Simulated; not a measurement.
# MgAlF5, a composed functional: a self-consistent calculation at fixed positions

Program: an electronic-structure code (development build), plane waves with its own PAW datasets. The cell is strained, with displaced atoms. It was generated, and needn't be a real material.

## Input

Lengths are in Å, energies in eV and positions fractional. Keys for the starting density, mixing and convergence are left out.

```yaml
crystal:
  lattice:
    - [-0.012631, -0.037492, 3.514781]
    - [3.467363, -3.026417, 1.776832]
    - [3.494195, 3.043274, -1.802742]
  atoms:
    - { symbol: Mg, position: [0.033219, 0.990065, 0.026763] }
    - { symbol: Al, position: [0.980183, 0.498714, 0.49903] }
    - { symbol: F, position: [0.97593, 0.757502, 0.734026] }
    - { symbol: F, position: [0.990884, 0.265834, 0.253419] }
    - { symbol: F, position: [0.520125, 0.485453, 0.526652] }
    - { symbol: F, position: [0.727352, 0.790363, 0.201107] }
    - { symbol: F, position: [0.28074, 0.232649, 0.815839] }
kpoints:
  mp_grid: { grid: [6, 4, 4], shift: [0.5, 0.5, 0.0] }
magnetization:
  spin_polarized: false
scf:
  occupations: { method: gaussian, width: 0.2839 }
  lower_state_search: "off"
hamiltonian:
  pseudopotentials: { kind: paw }
  xc:
    exchange: { pbe: { weight: 1.0, kappa: 1.016, mu: 0.2036 } }
    correlation: pbe
basis:
  ecutwfc: 420
```

## Result

- Free energy: -6506.6633 eV per cell, -929.5233 eV per atom (its zero depends on the PAW datasets)
- Energy extrapolated to zero smearing: -6506.6633 eV per cell
- Valence electrons: 48
- k-points at the start of the run: 48
- Spin: not polarised

Electrons near each atom are the smooth valence density's integral over a sphere (radii in Å: Mg 1.40, Al 1.40, F 0.96). The spheres may overlap, only waves up to 11 Å⁻¹ are summed, and the values aren't ionic charges.

| Atom | Electrons |
|---|---|
| Mg 1 | 10.07 |
| Al 2 | 6.02 |
| F 3 | 6.86 |
| F 4 | 6.89 |
| F 5 | 6.88 |
| F 6 | 6.82 |
| F 7 | 6.82 |

Long-wave Fourier components of the smooth valence density, as its integral over the cell times exp(-iG·r), in electrons:

| h k l | d, Å | Re | Im |
|---|---|---|---|
| 0 0 1 | 4.569 | 4.24 | -0.51 |
| 0 1 0 | 4.548 | 2.52 | -0.26 |
| 0 1 1 | 3.481 | 13.6 | -2.28 |
| 1 0 -1 | 3.146 | 1.03 | -0.46 |
| 1 1 0 | 3.128 | 0.14 | -0.24 |
| 1 1 -1 | 3.065 | 9.14 | -0.42 |
| 0 1 -1 | 3.016 | 14.2 | 1.96 |
| 1 0 0 | 3.008 | 11.0 | 0.49 |
| 1 0 -2 | 2.310 | -12.4 | -0.76 |
| 1 2 0 | 2.290 | -9.24 | -0.07 |
| 0 0 2 | 2.284 | -5.68 | -3.55 |
| 1 -1 -1 | 2.280 | -7.31 | -1.64 |
| 0 2 0 | 2.274 | -6.77 | 4.18 |
| 1 1 1 | 2.272 | -10.6 | -1.17 |

This state isn't known to be the ground state.
